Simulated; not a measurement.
# OS, PBE: a self-consistent calculation at fixed positions

Program: an electronic-structure code (development build), plane waves with its own PAW datasets. The system is an isolated atom, molecule or cluster in a periodic box.

## Input

Lengths are in Å, energies in eV and positions fractional. Keys for the starting density, mixing and convergence are left out.

```yaml
crystal:
  lattice:
    - [10.441545, 0.0, 0.0]
    - [0.0, 10.448566, 0.0]
    - [0.0, 0.0, 9.66964]
  atoms:
    - { symbol: O, position: [0.439145967, 0.435581172, 0.517676501], spin: 0.0 }
    - { symbol: S, position: [0.560854033, 0.564418828, 0.482323499], spin: -2.0 }
kpoints:
  mp_grid: { grid: [1, 1, 1], shift: [0.0, 0.0, 0.0] }
magnetization:
  spin_polarized: true
scf:
  occupations: { method: fermi_dirac }
  lower_state_search: "off"
hamiltonian:
  pseudopotentials: { kind: paw }
  xc: pbe
basis:
  ecutwfc: 420
```

## Result

- Free energy: -1465.2096 eV per cell, -732.6048 eV per atom (its zero depends on the PAW datasets)
- Valence electrons: 12
- Spin: collinear
- Total spin moment of the cell: about -2.0 μB

Electrons near each atom are the smooth valence density's integral over a sphere (radii in Å: O 0.95, S 1.32). The spheres may overlap, only waves up to 11 Å⁻¹ are summed, and the values aren't ionic charges. The spin moments are the program's own, from other spheres that don't overlap.

| Atom | Electrons | Spin moment, μB |
|---|---|---|
| O 1 | 5.26 | -0.75 |
| S 2 | 4.91 | -0.44 |

Long-wave Fourier components of the smooth valence density, as its integral over the cell times exp(-iG·r), in electrons:

| h k l | d, Å | Re | Im |
|---|---|---|---|
| 0 1 0 | 10.449 | -10.5 | -0.24 |
| 1 0 0 | 10.441 | -10.6 | -0.23 |
| 0 0 1 | 9.670 | -11.2 | 0.07 |
| 1 1 0 | 7.386 | 7.68 | 0.55 |
| 1 -1 0 | 7.386 | 10.8 | -0.02 |
| 0 1 1 | 7.097 | 10.3 | 0.24 |
| 0 1 -1 | 7.097 | 9.34 | 0.41 |
| 1 0 1 | 7.095 | 10.3 | 0.23 |
| 1 0 -1 | 7.095 | 9.45 | 0.39 |
| 1 1 1 | 5.870 | -7.98 | -0.61 |
| 1 1 -1 | 5.870 | -6.40 | -0.75 |
| 1 -1 1 | 5.870 | -10.1 | 0.14 |
| 1 -1 -1 | 5.870 | -10.1 | -0.09 |
| 0 2 0 | 5.224 | 6.78 | 0.79 |

This state isn't known to be the ground state.
